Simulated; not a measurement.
# Be2Na2F8Pb, a composed functional: a self-consistent calculation at fixed positions

Program: an electronic-structure code (development build), plane waves with its own PAW datasets. The cell is a slab in vacuum. It was generated, and needn't be a real material.

## Input

Lengths are in Å, energies in eV and positions fractional. Keys for the starting density, mixing and convergence are left out.

```yaml
crystal:
  lattice:
    - [7.193283, 0.0, 0.0]
    - [1.972401, -4.958656, 0.0]
    - [0.0, 0.0, 20.35756046]
  atoms:
    - { symbol: Be, position: [0.139745, 0.356982, 0.50872024] }
    - { symbol: Be, position: [0.661486, 0.128207, 0.54305167] }
    - { symbol: Na, position: [0.555962, 0.665876, 0.46201546] }
    - { symbol: Na, position: [0.252165, 0.805745, 0.58246471] }
    - { symbol: F, position: [0.93597, 0.472226, 0.49569922] }
    - { symbol: F, position: [0.886235, 0.987155, 0.55873337] }
    - { symbol: Pb, position: [0.971859, 0.970974, 0.4175353] }
    - { symbol: F, position: [0.239243, 0.541361, 0.48197984] }
    - { symbol: F, position: [0.241808, 0.088221, 0.47920008] }
    - { symbol: F, position: [0.161767, 0.358527, 0.57042284] }
    - { symbol: F, position: [0.588367, 0.921725, 0.56915887] }
    - { symbol: F, position: [0.631105, 0.123903, 0.47283359] }
    - { symbol: F, position: [0.571949, 0.377381, 0.56528008] }
kpoints:
  mp_grid: { grid: [3, 4, 1], shift: [0.5, 0.0, 0.0] }
magnetization:
  spin_polarized: false
scf:
  occupations: { method: gaussian, width: 0.0769 }
  lower_state_search: "off"
hamiltonian:
  pseudopotentials: { kind: paw }
  xc: { exchange: { b88: 0.77, pbe: 0.23 }, correlation: pbe }
efield:
  axis: 3
  dipole_correction: true
basis:
  ecutwfc: 420
```

## Result

- Free energy: -21586.1036 eV per cell, -1660.4695 eV per atom (its zero depends on the PAW datasets)
- Energy extrapolated to zero smearing: -21586.1012 eV per cell
- Valence electrons: 92
- k-points at the start of the run: 7
- Spin: not polarised

Electrons near each atom are the smooth valence density's integral over a sphere (radii in Å: Be 1.31, Na 1.40, F 0.96, Pb 1.40). The spheres may overlap, only waves up to 11 Å⁻¹ are summed, and the values aren't ionic charges.

| Atom | Electrons |
|---|---|
| Be 1 | 9.55 |
| Be 2 | 8.44 |
| Na 3 | 8.13 |
| Na 4 | 8.12 |
| F 5 | 6.77 |
| F 6 | 6.70 |
| Pb 7 | 11.66 |
| F 8 | 6.74 |
| F 9 | 6.76 |
| F 10 | 6.88 |
| F 11 | 6.76 |
| F 12 | 6.76 |
| F 13 | 6.85 |

Long-wave Fourier components of the smooth valence density, as its integral over the cell times exp(-iG·r), in electrons:

| h k l | d, Å | Re | Im |
|---|---|---|---|
| 0 0 1 | 20.358 | -85.4 | 4.60 |
| 0 0 2 | 10.179 | 67.5 | -8.09 |
| 0 0 3 | 6.786 | -43.1 | 9.34 |
| 1 0 0 | 6.684 | 3.21 | -3.74 |
| 1 0 1 | 6.350 | 0.46 | -1.67 |
| 1 0 -1 | 6.350 | -4.97 | 8.46 |
| 1 0 2 | 5.587 | -4.38 | 5.52 |
| 1 0 -2 | 5.587 | 4.21 | -10.5 |
| 0 0 4 | 5.089 | 18.2 | -7.47 |
| 0 1 0 | 4.959 | 10.0 | 0.50 |
| 1 1 0 | 4.954 | 7.99 | 6.11 |
| 0 1 1 | 4.818 | -7.38 | -2.11 |
| 0 1 -1 | 4.818 | -8.62 | 2.42 |
| 1 1 1 | 4.813 | -6.94 | -8.06 |

This state isn't known to be the ground state.
